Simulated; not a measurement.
# Ge3Zn3Li3, a composed functional: a self-consistent calculation at fixed positions

Program: an electronic-structure code (development build), plane waves with its own PAW datasets. The cell is strained, with displaced atoms. It was generated, and needn't be a real material.

## Input

Lengths are in Å, energies in eV and positions fractional. Keys for the starting density, mixing and convergence are left out.

```yaml
crystal:
  lattice:
    - [2.181121, 3.794317, 0.002611]
    - [-2.201024, 3.805808, 0.012567]
    - [-0.021797, 0.019186, 9.566567]
  atoms:
    - { symbol: Ge, position: [0.011276, 0.997824, 0.985321] }
    - { symbol: Zn, position: [0.988222, 0.991073, 0.287627] }
    - { symbol: Zn, position: [0.990064, 0.997877, 0.728325] }
    - { symbol: Li, position: [0.363693, 0.282228, 0.487087] }
    - { symbol: Zn, position: [0.701545, 0.621017, 0.001001] }
    - { symbol: Li, position: [0.33102, 0.296944, 0.160913] }
    - { symbol: Li, position: [0.322283, 0.330055, 0.834695] }
    - { symbol: Ge, position: [0.722455, 0.625732, 0.371354] }
    - { symbol: Ge, position: [0.702214, 0.647453, 0.629113] }
kpoints:
  mp_grid: { grid: [5, 5, 2], shift: [0.5, 0.0, 0.0] }
magnetization:
  spin_polarized: false
scf:
  occupations: { method: cold, width: 0.0621 }
  lower_state_search: "off"
hamiltonian:
  pseudopotentials: { kind: paw }
  xc: { exchange: r2scan, correlation: pbe }
basis:
  ecutwfc: 500
```

## Result

- Free energy: -23499.4256 eV per cell, -2611.0473 eV per atom (its zero depends on the PAW datasets)
- Energy extrapolated to zero smearing: -23499.4253 eV per cell
- Valence electrons: 87
- k-points at the start of the run: 26
- Spin: not polarised

Electrons near each atom are the smooth valence density's integral over a sphere (radii in Å: Ge 1.40, Zn 1.40, Li 1.40). The spheres may overlap, only waves up to 11 Å⁻¹ are summed, and the values aren't ionic charges.

| Atom | Electrons |
|---|---|
| Ge 1 | 13.11 |
| Zn 2 | 11.17 |
| Zn 3 | 11.26 |
| Li 4 | 2.60 |
| Zn 5 | 11.24 |
| Li 6 | 2.55 |
| Li 7 | 2.58 |
| Ge 8 | 13.01 |
| Ge 9 | 12.92 |

Long-wave Fourier components of the smooth valence density, as the integral over the cell of the density times exp(-iG·r), in electrons:

| h k l | d, Å | Re | Im |
|---|---|---|---|
| 0 0 1 | 9.566 | 2.19 | 1.22 |
| 0 0 2 | 4.783 | 1.96 | 4.29 |
| 0 1 0 | 3.805 | 6.78 | 18.0 |
| 1 1 0 | 3.800 | 8.97 | -20.1 |
| 1 0 0 | 3.788 | 18.6 | 25.4 |
| 0 1 1 | 3.543 | 9.15 | -2.97 |
| 1 1 1 | 3.536 | 11.9 | 4.12 |
| 0 1 -1 | 3.528 | 10.2 | -6.33 |
| 1 1 -1 | 3.527 | 11.2 | 1.21 |
| 1 0 -1 | 3.524 | 7.78 | -7.13 |
| 1 0 1 | 3.519 | 8.53 | -6.29 |
| 0 0 3 | 3.189 | 37.3 | 0.50 |
| 0 1 2 | 2.986 | -10.4 | 6.51 |
| 1 1 2 | 2.981 | -9.78 | -5.30 |

This state isn't known to be the ground state.
